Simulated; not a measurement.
# Ni2F4, B3LYP5: a self-consistent calculation at fixed positions

Program: an electronic-structure code (development build), plane waves with its own PAW datasets. The cell is a known structure type with other elements put in, then strained and with its atoms displaced. It was generated, and needn't be a real material.

## Input

Lengths are in Å, energies in eV and positions fractional. Keys for the starting density, mixing and convergence are left out.

```yaml
crystal:
  lattice:
    - [3.253842, -0.014281, -0.112658]
    - [-0.019719, 4.484779, 0.005742]
    - [0.373273, 0.003445, 4.065372]
  atoms:
    - { symbol: Ni, position: [0.972811, 0.02745, 0.946649], spin: 2.0 }
    - { symbol: Ni, position: [0.559705, 0.515708, 0.524766], spin: -2.0 }
    - { symbol: F, position: [0.980803, 0.311416, 0.35303], spin: 0.0 }
    - { symbol: F, position: [0.503306, 0.79985, 0.211886], spin: 0.0 }
    - { symbol: F, position: [0.110868, 0.748826, 0.671785], spin: 0.0 }
    - { symbol: F, position: [0.476251, 0.224193, 0.824073], spin: 0.0 }
kpoints:
  mp_grid: { grid: [6, 4, 5], shift: [0, 0, 0] }
magnetization:
  spin_polarized: true
scf:
  occupations: { method: fermi_dirac }
hamiltonian:
  pseudopotentials: { kind: paw }
  xc: b3lyp5
basis:
  ecutwfc: 420
```

## Result

- Free energy: -14925.5343 eV per cell, -2487.5890 eV per atom (its zero depends on the PAW datasets)
- Energy extrapolated to zero smearing: -14925.5343 eV per cell
- Valence electrons: 64
- k-points at the start of the run: 62
- Spin: collinear
- Total spin moment of the cell: about 0.0 μB

Electrons near each atom are the smooth valence density's integral over a sphere (radii in Å: Ni 1.38, F 0.96). The spheres may overlap, only waves up to 11 Å⁻¹ are summed, and the values aren't ionic charges. The spin moments are the program's own, from other spheres that don't overlap.

| Atom | Electrons | Spin moment, μB |
|---|---|---|
| Ni 1 | 18.09 | 1.63 |
| Ni 2 | 18.63 | -1.64 |
| F 3 | 6.84 | -0.05 |
| F 4 | 6.81 | 0.01 |
| F 5 | 6.90 | -0.01 |
| F 6 | 6.88 | 0.03 |

Long-wave Fourier components of the smooth valence density, as its integral over the cell times exp(-iG·r), in electrons:

| h k l | d, Å | Re | Im |
|---|---|---|---|
| 0 1 0 | 4.485 | 0.38 | -0.85 |
| 0 0 1 | 4.076 | -3.09 | 7.21 |
| 1 0 0 | 3.250 | -0.56 | 3.75 |
| 0 1 1 | 3.020 | 29.3 | -1.12 |
| 0 1 -1 | 3.013 | 26.1 | -7.21 |
| 1 -1 0 | 2.643 | 16.7 | 1.18 |
| 1 1 0 | 2.621 | 22.5 | -6.71 |
| 1 0 1 | 2.615 | 17.6 | 0.43 |
| 1 0 -1 | 2.474 | 11.9 | -3.70 |
| 1 -1 1 | 2.265 | 15.4 | 10.7 |
| 1 1 1 | 2.253 | -14.6 | 16.2 |
| 0 2 0 | 2.242 | 6.39 | -1.86 |
| 1 -1 -1 | 2.173 | -11.6 | -0.61 |
| 1 1 -1 | 2.159 | 12.4 | -1.90 |

This state isn't known to be the ground state.
